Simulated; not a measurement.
# Se4Ho2Rb2, PBE: a self-consistent calculation at fixed positions

Program: an electronic-structure code (development build), plane waves with its own PAW datasets. The cell is disordered. It was generated, and needn't be a real material.

## Input

Lengths are in Å, energies in eV and positions fractional. Keys for the starting density, mixing and convergence are left out.

```yaml
crystal:
  lattice:
    - [6.054869, 0.496882, -1.137183]
    - [1.423161, 6.9709, 0.145567]
    - [0.049921, 1.883434, 6.323991]
  atoms:
    - { symbol: Se, position: [0.355227, 0.270684, 0.600762] }
    - { symbol: Se, position: [0.414335, 0.951892, 0.325696] }
    - { symbol: Se, position: [0.190781, 0.86989, 0.924585] }
    - { symbol: Se, position: [0.084723, 0.338891, 0.223537] }
    - { symbol: Ho, position: [0.84512, 0.28665, 0.600958] }
    - { symbol: Ho, position: [0.681687, 0.825536, 0.865665] }
    - { symbol: Rb, position: [0.570843, 0.327909, 0.049962] }
    - { symbol: Rb, position: [0.028719, 0.749161, 0.472539] }
kpoints:
  mp_grid: { grid: [3, 3, 3], shift: [0.5, 0.0, 0.5] }
magnetization:
  spin_polarized: false
scf:
  occupations: { method: fermi_dirac }
  lower_state_search: "off"
hamiltonian:
  pseudopotentials: { kind: paw }
  xc: pbe
basis:
  ecutwfc: 420
```

## Result

- Free energy: -51050.4564 eV per cell, -6381.3070 eV per atom (its zero depends on the PAW datasets)
- Energy extrapolated to zero smearing: -51049.6899 eV per cell
- Valence electrons: 124
- k-points at the start of the run: 14
- Spin: not polarised

Electrons near each atom are the smooth valence density's integral over a sphere (radii in Å: Se 1.40, Ho 1.40, Rb 1.40). The spheres may overlap, only waves up to 11 Å⁻¹ are summed, and the values aren't ionic charges.

| Atom | Electrons |
|---|---|
| Se 1 | 15.01 |
| Se 2 | 14.83 |
| Se 3 | 14.92 |
| Se 4 | 14.92 |
| Ho 5 | 18.88 |
| Ho 6 | 18.83 |
| Rb 7 | 7.50 |
| Rb 8 | 7.50 |

Long-wave Fourier components of the smooth valence density, as its integral over the cell times exp(-iG·r), in electrons:

| h k l | d, Å | Re | Im |
|---|---|---|---|
| 0 1 0 | 6.398 | 15.2 | -12.5 |
| 0 0 1 | 6.097 | -5.84 | 9.19 |
| 1 0 0 | 5.764 | -0.34 | -6.25 |
| 0 1 1 | 5.504 | 1.64 | 32.1 |
| 1 1 0 | 5.239 | -17.7 | -13.7 |
| 1 0 -1 | 4.828 | 14.7 | 4.81 |
| 1 1 1 | 4.113 | -5.30 | 11.4 |
| 1 -1 -1 | 3.860 | 7.77 | -11.8 |
| 1 1 -1 | 3.848 | 12.7 | -12.0 |
| 0 1 -1 | 3.789 | 13.3 | 23.1 |
| 1 0 1 | 3.750 | -22.1 | -1.10 |
| 1 -1 0 | 3.711 | -12.7 | -0.70 |
| 0 2 1 | 3.371 | 7.89 | -9.99 |
| 1 2 0 | 3.304 | -7.91 | -10.6 |

This state isn't known to be the ground state.
